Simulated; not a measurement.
# La3Tl, PBE: a self-consistent calculation at fixed positions

Program: an electronic-structure code (development build), plane waves with its own PAW datasets. The cell is strained, with displaced atoms. It was generated, and needn't be a real material.

## Input

Lengths are in Å, energies in eV and positions fractional. Keys for the starting density, mixing and convergence are left out.

```yaml
crystal:
  lattice:
    - [5.075346, -0.050535, -0.048453]
    - [-0.050535, 5.070839, -0.008195]
    - [-0.048453, -0.008195, 5.142922]
  atoms:
    - { symbol: La, position: [0.003456, 0.475352, 0.496452] }
    - { symbol: La, position: [0.501426, 0.001854, 0.467825] }
    - { symbol: La, position: [0.509452, 0.471433, 0.013679] }
    - { symbol: Tl, position: [0.008356, 0.99189, 0.997526] }
kpoints:
  mp_grid: { grid: [4, 4, 4], shift: [0.0, 0.0, 0.5] }
magnetization:
  spin_polarized: false
scf:
  occupations: { method: fermi_dirac }
  lower_state_search: "off"
hamiltonian:
  pseudopotentials: { kind: paw }
  xc: pbe
basis:
  ecutwfc: 420
```

## Result

- Free energy: -30195.3930 eV per cell, -7548.8483 eV per atom (its zero depends on the PAW datasets)
- Energy extrapolated to zero smearing: -30195.3002 eV per cell
- Valence electrons: 46
- k-points at the start of the run: 32
- Spin: not polarised

Electrons near each atom are the smooth valence density's integral over a sphere (radii in Å: La 1.40, Tl 1.40). The spheres may overlap, only waves up to 11 Å⁻¹ are summed, and the values aren't ionic charges.

| Atom | Electrons |
|---|---|
| La 1 | 8.28 |
| La 2 | 8.29 |
| La 3 | 8.29 |
| Tl 4 | 11.35 |

Long-wave Fourier components of the smooth valence density, as its integral over the cell times exp(-iG·r), in electrons:

| h k l | d, Å | Re | Im |
|---|---|---|---|
| 0 0 1 | 5.142 | 2.95 | -2.18 |
| 1 0 0 | 5.074 | 2.84 | -0.19 |
| 0 1 0 | 5.070 | 3.04 | -2.05 |
| 1 0 -1 | 3.647 | 2.96 | -1.60 |
| 1 -1 0 | 3.623 | 2.98 | -1.21 |
| 0 1 -1 | 3.617 | 3.35 | 0.72 |
| 0 1 1 | 3.604 | 3.10 | 0.02 |
| 1 0 1 | 3.578 | 3.05 | 1.43 |
| 1 1 0 | 3.551 | 3.11 | 0.04 |
| 1 -1 -1 | 2.977 | 18.3 | -2.94 |
| 1 -1 1 | 2.946 | 17.8 | -1.61 |
| 1 1 -1 | 2.944 | 18.0 | 0.25 |
| 1 1 1 | 2.901 | 17.6 | 1.45 |
| 0 0 2 | 2.571 | 14.2 | 1.01 |

This state isn't known to be the ground state.
